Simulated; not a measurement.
# N2Nb2Cr2, LDA with spin-orbit coupling: a self-consistent calculation at fixed positions

Program: an electronic-structure code (development build), plane waves with its own PAW datasets. The cell matches entry 1528599 of the Crystallography Open Database, at 1.027 times its volume per atom.

## Input

Lengths are in Å, energies in eV and positions fractional. Keys for the starting density, mixing and convergence are left out.

```yaml
crystal:
  lattice:
    - [3.064178, 0.0, 0.0]
    - [0.0, 3.064178, 0.0]
    - [0.0, 0.0, 7.457142]
  atoms:
    - { symbol: "N", position: [0.0, 0.5, 0.35] }
    - { symbol: "N", position: [0.5, 0.0, 0.65] }
    - { symbol: Nb, position: [0.0, 0.5, 0.669], spin: 1, spin_axis: [0.0, 0.0, 1.0] }
    - { symbol: Nb, position: [0.5, 0.0, 0.331], spin: 1, spin_axis: [0.0, 0.0, 1.0] }
    - { symbol: Cr, position: [0.0, 0.5, 0.088], spin: 3, spin_axis: [0.0, 0.0, 1.0] }
    - { symbol: Cr, position: [0.5, 0.0, 0.912], spin: 3, spin_axis: [0.0, 0.0, 1.0] }
kpoints:
  mp_grid: { grid: [6, 6, 3], shift: [0.0, 0.0, 0.5] }
magnetization:
  noncollinear: true
  spin_orbit: true
scf:
  occupations: { method: fermi_dirac }
hamiltonian:
  pseudopotentials: { kind: paw_fr }
  xc: lda
basis:
  ecutwfc: 420
```

## Result

- Free energy: -16286.2483 eV per cell, -2714.3747 eV per atom (its zero depends on the PAW datasets)
- Energy extrapolated to zero smearing: -16286.1987 eV per cell
- Valence electrons: 64
- k-points at the start of the run: 20
- Spin: spinor wavefunctions, with every site's spin moment under 0.01 μB

Electrons near each atom are the smooth valence density's integral over a sphere (radii in Å: N 1.02, Nb 1.40, Cr 1.40). The spheres may overlap, only waves up to 11 Å⁻¹ are summed, and the values aren't ionic charges.

| Atom | Electrons |
|---|---|
| N 1 | 5.08 |
| N 2 | 5.08 |
| Nb 3 | 11.66 |
| Nb 4 | 11.66 |
| Cr 5 | 13.86 |
| Cr 6 | 13.86 |

Long-wave Fourier components of the smooth valence density, as its integral over the cell times exp(-iG·r), in electrons:

| h k l | d, Å | Re | Im |
|---|---|---|---|
| 0 0 1 | 7.457 | 5.50 | 0.00 |
| 0 0 2 | 3.729 | -1.55 | 0.00 |
| 0 1 1 | 2.834 | 0.00 | 3.57 |
| 0 1 -1 | 2.834 | 0.00 | -3.57 |
| 1 0 1 | 2.834 | 0.00 | -3.57 |
| 1 0 -1 | 2.834 | 0.00 | 3.57 |
| 0 0 3 | 2.486 | 14.5 | 0.00 |
| 0 1 2 | 2.367 | 0.00 | 17.2 |
| 0 1 -2 | 2.367 | 0.00 | -17.2 |
| 1 0 2 | 2.367 | 0.00 | -17.2 |
| 1 0 -2 | 2.367 | 0.00 | 17.2 |
| 1 1 0 | 2.167 | -27.5 | 0.00 |
| 1 -1 0 | 2.167 | -27.5 | 0.00 |
| 1 1 1 | 2.081 | -5.11 | 0.00 |

This state isn't known to be the ground state.
